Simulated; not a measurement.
# Ti3CuLaAlO3, r2SCAN: a self-consistent calculation at fixed positions

Program: an electronic-structure code (development build), plane waves with its own PAW datasets. The cell is a stack of two films. It was generated, and needn't be a real material.

## Input

Lengths are in Å, energies in eV and positions fractional. Keys for the starting density, mixing and convergence are left out.

```yaml
crystal:
  lattice:
    - [3.594699, 0.059584, 0.017585]
    - [-0.064134, -4.042288, 0.10659]
    - [0.039513, -0.222506, 8.721894]
  atoms:
    - { symbol: Ti, position: [0.049985, 0.770237, 0.124531], spin: 1.0 }
    - { symbol: Cu, position: [0.057253, 0.264928, 0.381945], spin: -1.0 }
    - { symbol: Ti, position: [0.539076, 0.768135, 0.387461], spin: 1.0 }
    - { symbol: Ti, position: [0.544451, 0.281599, 0.128657], spin: -1.0 }
    - { symbol: La, position: [0.023698, 0.972301, 0.650863] }
    - { symbol: Al, position: [0.53526, 0.479543, 0.879228] }
    - { symbol: O, position: [0.05508, 0.478839, 0.874536] }
    - { symbol: O, position: [0.52561, 0.492732, 0.648791] }
    - { symbol: O, position: [0.527578, 0.976041, 0.877742] }
kpoints:
  mp_grid: { grid: [5, 5, 2], shift: [0.5, 0.5, 0.5] }
magnetization:
  spin_polarized: true
scf:
  occupations: { method: fermi_dirac }
hamiltonian:
  pseudopotentials: { kind: paw }
  xc: r2scan
basis:
  ecutwfc: 500
```

## Result

- Free energy: -22658.4201 eV per cell, -2517.6022 eV per atom (its zero depends on the PAW datasets)
- Energy extrapolated to zero smearing: -22658.3367 eV per cell
- Valence electrons: 87
- k-points at the start of the run: 25
- Spin: collinear
- Total spin moment of the cell: about 1.5 μB

Electrons near each atom are the smooth valence density's integral over a sphere (radii in Å: Ti 1.40, Cu 1.40, La 1.40, Al 1.40, O 0.95). The spheres may overlap, only waves up to 11 Å⁻¹ are summed, and the values aren't ionic charges. The spin moments are the program's own, from other spheres that don't overlap.

| Atom | Electrons | Spin moment, μB |
|---|---|---|
| Ti 1 | 10.86 | 0.39 |
| Cu 2 | 18.73 | 0.08 |
| Ti 3 | 10.82 | 1.03 |
| Ti 4 | 11.07 | -0.55 |
| La 5 | 8.27 | 0.10 |
| Al 6 | 3.80 | -0.02 |
| O 7 | 5.83 | -0.04 |
| O 8 | 5.68 | 0.02 |
| O 9 | 5.70 | -0.02 |

Long-wave Fourier components of the smooth valence density, as its integral over the cell times exp(-iG·r), in electrons:

| h k l | d, Å | Re | Im |
|---|---|---|---|
| 0 0 1 | 8.713 | -5.34 | -13.4 |
| 0 0 2 | 4.356 | -1.13 | 7.92 |
| 0 1 0 | 4.037 | -1.62 | -6.53 |
| 0 1 1 | 3.738 | -6.74 | 5.50 |
| 1 0 0 | 3.593 | 5.71 | -4.41 |
| 0 1 -1 | 3.592 | 4.98 | 4.76 |
| 1 0 1 | 3.334 | -7.47 | -3.16 |
| 1 0 -1 | 3.309 | -3.28 | 6.80 |
| 0 1 2 | 3.041 | 8.11 | 0.14 |
| 0 0 3 | 2.904 | 3.23 | -17.9 |
| 0 1 -2 | 2.887 | -7.45 | -0.42 |
| 1 0 2 | 2.787 | 4.34 | 6.80 |
| 1 0 -2 | 2.757 | -3.52 | -7.36 |
| 1 -1 0 | 2.729 | 2.67 | 8.04 |

This state isn't known to be the ground state.
